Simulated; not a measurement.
# Al, a composed functional: a self-consistent calculation at fixed positions

Program: an electronic-structure code (development build), plane waves with its own PAW datasets. The system is an isolated atom, molecule or cluster in a periodic box.

## Input

Lengths are in Å, energies in eV and positions fractional. Keys for the starting density, mixing and convergence are left out.

```yaml
crystal:
  lattice:
    - [9.684313, 0.0, 0.0]
    - [0.0, 9.4021, 0.0]
    - [0.0, 0.0, 11.386204]
  atoms:
    - { symbol: Al, position: [0.315813, 0.963861, 0.926391] }
kpoints:
  mp_grid: { grid: [1, 1, 1], shift: [0.0, 0.0, 0.0] }
magnetization:
  spin_polarized: false
scf:
  occupations: { method: fermi_dirac }
  lower_state_search: "off"
hamiltonian:
  pseudopotentials: { kind: paw }
  xc:
    exchange: { pbe: { weight: 1.0, kappa: 1.017, mu: 0.1796 } }
    correlation: pbesol
basis:
  ecutwfc: 420
```

## Result

- Free energy: -530.9947 eV per cell, -530.9947 eV per atom (its zero depends on the PAW datasets)
- Energy extrapolated to zero smearing: -530.8596 eV per cell
- Valence electrons: 3
- k-points at the start of the run: 1
- Spin: not polarised

Electrons near each atom are the smooth valence density's integral over a sphere (radii in Å: Al 1.40). The spheres may overlap, only waves up to 11 Å⁻¹ are summed, and the values aren't ionic charges.

| Atom | Electrons |
|---|---|
| Al 1 | 1.53 |

Long-wave Fourier components of the smooth valence density, as its integral over the cell times exp(-iG·r), in electrons:

| h k l | d, Å | Re | Im |
|---|---|---|---|
| 0 0 1 | 11.386 | 2.34 | 1.17 |
| 1 0 0 | 9.684 | -1.00 | -2.28 |
| 0 1 0 | 9.402 | 2.40 | 0.56 |
| 1 0 1 | 7.377 | 0.11 | -2.17 |
| 1 0 -1 | 7.377 | -1.67 | -1.39 |
| 0 1 1 | 7.250 | 1.66 | 1.37 |
| 0 1 -1 | 7.250 | 2.10 | -0.50 |
| 1 1 0 | 6.746 | -0.38 | -2.02 |
| 1 -1 0 | 6.746 | -1.23 | -1.65 |
| 1 1 1 | 5.804 | 0.49 | -1.74 |
| 1 1 -1 | 5.804 | -1.09 | -1.44 |
| 1 -1 1 | 5.804 | -0.32 | -1.78 |
| 1 -1 -1 | 5.804 | -1.61 | -0.81 |
| 0 0 2 | 5.693 | 1.06 | 1.40 |

This state isn't known to be the ground state.
